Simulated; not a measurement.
# Tl2Cl2N2, PBE: a self-consistent calculation at fixed positions

Program: an electronic-structure code (development build), plane waves with its own PAW datasets. The cell is a known structure type with other elements put in, then strained and with its atoms displaced. It was generated, and needn't be a real material.

## Input

Lengths are in Å, energies in eV and positions fractional. Keys for the starting density, mixing and convergence are left out.

```yaml
crystal:
  lattice:
    - [4.259681, -0.085018, -0.05183]
    - [-0.074222, 3.730803, 0.001653]
    - [-0.108458, 0.003961, 8.815331]
  atoms:
    - { symbol: Tl, position: [0.99448, 0.493048, 0.11373] }
    - { symbol: Tl, position: [0.495784, 0.011746, 0.886451] }
    - { symbol: Cl, position: [0.986865, 0.995616, 0.331265] }
    - { symbol: Cl, position: [0.492654, 0.502164, 0.670608] }
    - { symbol: "N", position: [0.978181, 0.990614, 0.947713] }
    - { symbol: "N", position: [0.500765, 0.504042, 0.037809] }
kpoints:
  mp_grid: { grid: [4, 5, 2], shift: [0.5, 0.5, 0.5] }
magnetization:
  spin_polarized: false
scf:
  occupations: { method: fermi_dirac }
  lower_state_search: "off"
hamiltonian:
  pseudopotentials: { kind: paw }
  xc: pbe
basis:
  ecutwfc: 420
```

## Result

- Free energy: -25810.7373 eV per cell, -4301.7895 eV per atom (its zero depends on the PAW datasets)
- Energy extrapolated to zero smearing: -25810.6720 eV per cell
- Valence electrons: 50
- k-points at the start of the run: 20
- Spin: not polarised

Electrons near each atom are the smooth valence density's integral over a sphere (radii in Å: Tl 1.40, Cl 1.28, N 1.02). The spheres may overlap, only waves up to 11 Å⁻¹ are summed, and the values aren't ionic charges.

| Atom | Electrons |
|---|---|
| Tl 1 | 11.32 |
| Tl 2 | 11.41 |
| Cl 3 | 6.13 |
| Cl 4 | 6.14 |
| N 5 | 4.62 |
| N 6 | 4.63 |

Long-wave Fourier components of the smooth valence density, as its integral over the cell times exp(-iG·r), in electrons:

| h k l | d, Å | Re | Im |
|---|---|---|---|
| 0 0 1 | 8.813 | 20.7 | 0.45 |
| 0 0 2 | 4.407 | 4.26 | 0.69 |
| 1 0 0 | 4.256 | -0.04 | 0.83 |
| 1 0 -1 | 3.870 | -0.87 | 17.5 |
| 1 0 1 | 3.796 | 0.51 | -16.3 |
| 0 1 0 | 3.729 | -0.04 | -0.46 |
| 0 1 1 | 3.434 | 0.00 | 4.43 |
| 0 1 -1 | 3.434 | -0.31 | -5.37 |
| 1 0 -2 | 3.099 | -0.07 | 4.69 |
| 1 0 2 | 3.025 | -0.52 | -4.01 |
| 0 0 3 | 2.938 | 3.86 | 0.47 |
| 1 -1 0 | 2.862 | -0.05 | 0.09 |
| 0 1 2 | 2.847 | -0.17 | 21.7 |
| 0 1 -2 | 2.846 | -0.31 | -21.7 |

This state isn't known to be the ground state.
